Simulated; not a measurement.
# Yb2Si2O7, a composed functional: a self-consistent calculation at fixed positions

Program: an electronic-structure code (development build), plane waves with its own PAW datasets. The cell is disordered. It was generated, and needn't be a real material.

## Input

Lengths are in Å, energies in eV and positions fractional. Keys for the starting density, mixing and convergence are left out.

```yaml
crystal:
  lattice:
    - [5.297662, 0.01368, 0.103279]
    - [0.502185, 4.626991, -0.410282]
    - [0.648686, -0.334641, 5.900063]
  atoms:
    - { symbol: Yb, position: [0.494925, 0.865672, 0.322731] }
    - { symbol: Yb, position: [0.053821, 0.400333, 0.210325] }
    - { symbol: Si, position: [0.592184, 0.307338, 0.003427] }
    - { symbol: Si, position: [0.284076, 0.280474, 0.729722] }
    - { symbol: O, position: [0.328738, 0.95701, 0.941039] }
    - { symbol: O, position: [0.456538, 0.663322, 0.713011] }
    - { symbol: O, position: [0.737532, 0.655207, 0.856854] }
    - { symbol: O, position: [0.022233, 0.607622, 0.645434] }
    - { symbol: O, position: [0.00583, 0.913074, 0.487236] }
    - { symbol: O, position: [0.781168, 0.243641, 0.562958] }
    - { symbol: O, position: [0.903143, 0.912904, 0.03741] }
kpoints:
  mp_grid: { grid: [4, 4, 3], shift: [0.0, 0.0, 0.0] }
magnetization:
  spin_polarized: false
scf:
  occupations: { method: gaussian, width: 0.1452 }
  lower_state_search: "off"
hamiltonian:
  pseudopotentials: { kind: paw }
  xc: { exchange: { rpw86: 0.45, b88: 0.55 }, correlation: lyp }
basis:
  ecutwfc: 420
```

## Result

- Free energy: -32938.6918 eV per cell, -2994.4265 eV per atom (its zero depends on the PAW datasets)
- Energy extrapolated to zero smearing: -32938.6469 eV per cell
- Valence electrons: 98
- k-points at the start of the run: 26
- Spin: not polarised

Electrons near each atom are the smooth valence density's integral over a sphere (radii in Å: Yb 1.40, Si 1.40, O 0.95). The spheres may overlap, only waves up to 11 Å⁻¹ are summed, and the values aren't ionic charges.

| Atom | Electrons |
|---|---|
| Yb 1 | 21.98 |
| Yb 2 | 22.00 |
| Si 3 | 3.19 |
| Si 4 | 3.26 |
| O 5 | 5.50 |
| O 6 | 5.44 |
| O 7 | 5.38 |
| O 8 | 5.41 |
| O 9 | 5.40 |
| O 10 | 5.38 |
| O 11 | 5.44 |

Long-wave Fourier components of the smooth valence density, as its integral over the cell times exp(-iG·r), in electrons:

| h k l | d, Å | Re | Im |
|---|---|---|---|
| 0 0 1 | 5.832 | -3.01 | -20.3 |
| 1 0 0 | 5.212 | 4.30 | -1.97 |
| 0 1 0 | 4.594 | 0.56 | 12.6 |
| 1 0 1 | 4.200 | -1.43 | -5.62 |
| 0 1 -1 | 3.898 | -0.32 | -0.73 |
| 1 1 0 | 3.687 | -22.8 | -18.9 |
| 1 0 -1 | 3.634 | 11.2 | 1.28 |
| 0 1 1 | 3.376 | -7.95 | -7.93 |
| 1 -1 0 | 3.248 | -18.5 | 20.5 |
| 1 1 -1 | 3.139 | 4.77 | -22.2 |
| 1 -1 1 | 3.105 | 32.9 | 12.4 |
| 1 1 1 | 3.095 | -17.3 | 23.3 |
| 0 0 2 | 2.916 | -15.4 | 1.16 |
| 1 0 2 | 2.718 | 4.08 | -16.1 |

This state isn't known to be the ground state.
